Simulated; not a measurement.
# Cl4Os, r2SCAN: a self-consistent calculation at fixed positions

Program: an electronic-structure code (development build), plane waves with its own PAW datasets. The cell is a crystal's, with a point defect. It was generated, and needn't be a real material.

## Input

Lengths are in Å, energies in eV and positions fractional. Keys for the starting density, mixing and convergence are left out.

```yaml
crystal:
  lattice:
    - [3.956672, 4.200783, -0.03723]
    - [3.921769, -4.167544, -0.017583]
    - [0.024611, 0.008401, -3.56002]
  atoms:
    - { symbol: Cl, position: [0.143529, 0.808144, 0.619192] }
    - { symbol: Cl, position: [0.821855, 0.239644, 0.469152] }
    - { symbol: Cl, position: [0.022863, 0.998555, 0.026907] }
    - { symbol: Os, position: [0.263558, 0.275731, 0.04337] }
    - { symbol: Cl, position: [0.700816, 0.70216, 0.9277] }
kpoints:
  mp_grid: { grid: [3, 3, 5], shift: [0.0, 0.0, 0.5] }
magnetization:
  spin_polarized: false
scf:
  occupations: { method: fermi_dirac }
  lower_state_search: "off"
hamiltonian:
  pseudopotentials: { kind: paw }
  xc: r2scan
basis:
  ecutwfc: 500
```

## Result

- Free energy: -15723.3832 eV per cell, -3144.6766 eV per atom (its zero depends on the PAW datasets)
- Energy extrapolated to zero smearing: -15723.2690 eV per cell
- Valence electrons: 44
- k-points at the start of the run: 23
- Spin: not polarised

Electrons near each atom are the smooth valence density's integral over a sphere (radii in Å: Cl 1.28, Os 1.40). The spheres may overlap, only waves up to 11 Å⁻¹ are summed, and the values aren't ionic charges.

| Atom | Electrons |
|---|---|
| Cl 1 | 6.36 |
| Cl 2 | 6.10 |
| Cl 3 | 6.78 |
| Os 4 | 14.57 |
| Cl 5 | 6.15 |

Long-wave Fourier components of the smooth valence density, as its integral over the cell times exp(-iG·r), in electrons:

| h k l | d, Å | Re | Im |
|---|---|---|---|
| 1 0 0 | 5.760 | 8.68 | -7.73 |
| 0 1 0 | 5.712 | 4.16 | -7.94 |
| 1 -1 0 | 4.184 | 14.5 | -1.48 |
| 1 1 0 | 3.939 | -1.89 | -1.30 |
| 0 0 1 | 3.560 | 10.6 | 0.44 |
| 1 0 1 | 3.046 | -2.91 | -6.94 |
| 0 1 1 | 3.030 | -6.94 | -4.45 |
| 0 1 -1 | 3.012 | 6.67 | -4.64 |
| 1 0 -1 | 3.010 | 0.08 | -7.62 |
| 2 0 0 | 2.880 | -11.1 | -2.07 |
| 0 2 0 | 2.856 | -13.3 | 2.47 |
| 1 -1 1 | 2.717 | 18.8 | -1.29 |
| 1 -1 -1 | 2.705 | 14.8 | 2.55 |
| 1 1 1 | 2.659 | -11.1 | 2.22 |

This state isn't known to be the ground state.
